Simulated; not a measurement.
# Cl2B2O2H10, r2SCAN: a self-consistent calculation at fixed positions

Program: an electronic-structure code (development build), plane waves with its own PAW datasets. The cell is a known structure type with other elements put in, at an estimated volume, with no exact symmetry. It was generated, and needn't be a real material.

## Input

Lengths are in Å, energies in eV and positions fractional. Keys for the starting density, mixing and convergence are left out.

```yaml
crystal:
  lattice:
    - [3.45146172, 3.04563188, 0.00207549]
    - [3.44879585, -3.04261502, 0.00139177]
    - [-0.00428894, -0.00095659, -8.52689607]
  atoms:
    - { symbol: Cl, position: [0.650694, 0.333942, 0.157655] }
    - { symbol: Cl, position: [0.351013, 0.656874, 0.653555] }
    - { symbol: B, position: [0.851753, 0.146212, 0.975517] }
    - { symbol: B, position: [0.146667, 0.854677, 0.473354] }
    - { symbol: O, position: [0.104683, 0.897626, 0.045919] }
    - { symbol: O, position: [0.884202, 0.095461, 0.548155] }
    - { symbol: H, position: [0.962675, 0.31007, 0.907965] }
    - { symbol: H, position: [0.027928, 0.681312, 0.405487] }
    - { symbol: H, position: [0.681273, 0.024409, 0.906219] }
    - { symbol: H, position: [0.321045, 0.975217, 0.406959] }
    - { symbol: H, position: [0.206369, 0.793434, 0.951919] }
    - { symbol: H, position: [0.787103, 0.205637, 0.449967] }
    - { symbol: H, position: [0.01629, 0.744335, 0.118454] }
    - { symbol: H, position: [0.990479, 0.251853, 0.614077] }
    - { symbol: H, position: [0.248222, 0.982036, 0.112496] }
    - { symbol: H, position: [0.750406, 0.014488, 0.620609] }
kpoints:
  mp_grid: { grid: [4, 4, 2], shift: [0.0, 0.0, 0.5] }
magnetization:
  spin_polarized: false
scf:
  occupations: { method: fermi_dirac }
  lower_state_search: "off"
hamiltonian:
  pseudopotentials: { kind: paw }
  xc: r2scan
basis:
  ecutwfc: 500
```

## Result

- Free energy: -3771.6786 eV per cell, -235.7299 eV per atom (its zero depends on the PAW datasets)
- Energy extrapolated to zero smearing: -3771.6065 eV per cell
- Valence electrons: 42
- k-points at the start of the run: 16
- Spin: not polarised

Electrons near each atom are the smooth valence density's integral over a sphere (radii in Å: Cl 1.28, B 1.15, O 0.95, H 0.66). The spheres may overlap, only waves up to 11 Å⁻¹ are summed, and the values aren't ionic charges.

| Atom | Electrons |
|---|---|
| Cl 1 | 6.25 |
| Cl 2 | 6.25 |
| B 3 | 3.50 |
| B 4 | 3.39 |
| O 5 | 6.12 |
| O 6 | 6.09 |
| H 7 | 0.86 |
| H 8 | 0.82 |
| H 9 | 0.82 |
| H 10 | 0.81 |
| H 11 | 0.90 |
| H 12 | 0.83 |
| H 13 | 0.82 |
| H 14 | 0.79 |
| H 15 | 0.97 |
| H 16 | 0.99 |

Long-wave Fourier components of the smooth valence density, as its integral over the cell times exp(-iG·r), in electrons:

| h k l | d, Å | Re | Im |
|---|---|---|---|
| 0 0 1 | 8.527 | -0.10 | -0.05 |
| 1 0 0 | 4.567 | 6.91 | 0.37 |
| 0 1 0 | 4.563 | 7.98 | -0.01 |
| 0 0 2 | 4.263 | 10.9 | -12.3 |
| 1 0 -1 | 4.027 | -2.19 | 0.66 |
| 1 0 1 | 4.025 | 2.81 | 0.57 |
| 0 1 -1 | 4.024 | 3.05 | -1.22 |
| 0 1 1 | 4.022 | -2.82 | -1.26 |
| 1 1 0 | 3.450 | 21.1 | 0.73 |
| 1 1 -1 | 3.199 | -0.29 | -0.31 |
| 1 1 1 | 3.197 | 0.41 | -0.27 |
| 1 0 -2 | 3.118 | 9.27 | -0.71 |
| 0 1 -2 | 3.116 | 9.59 | 0.03 |
| 1 0 2 | 3.115 | 9.46 | 0.72 |

This state isn't known to be the ground state.
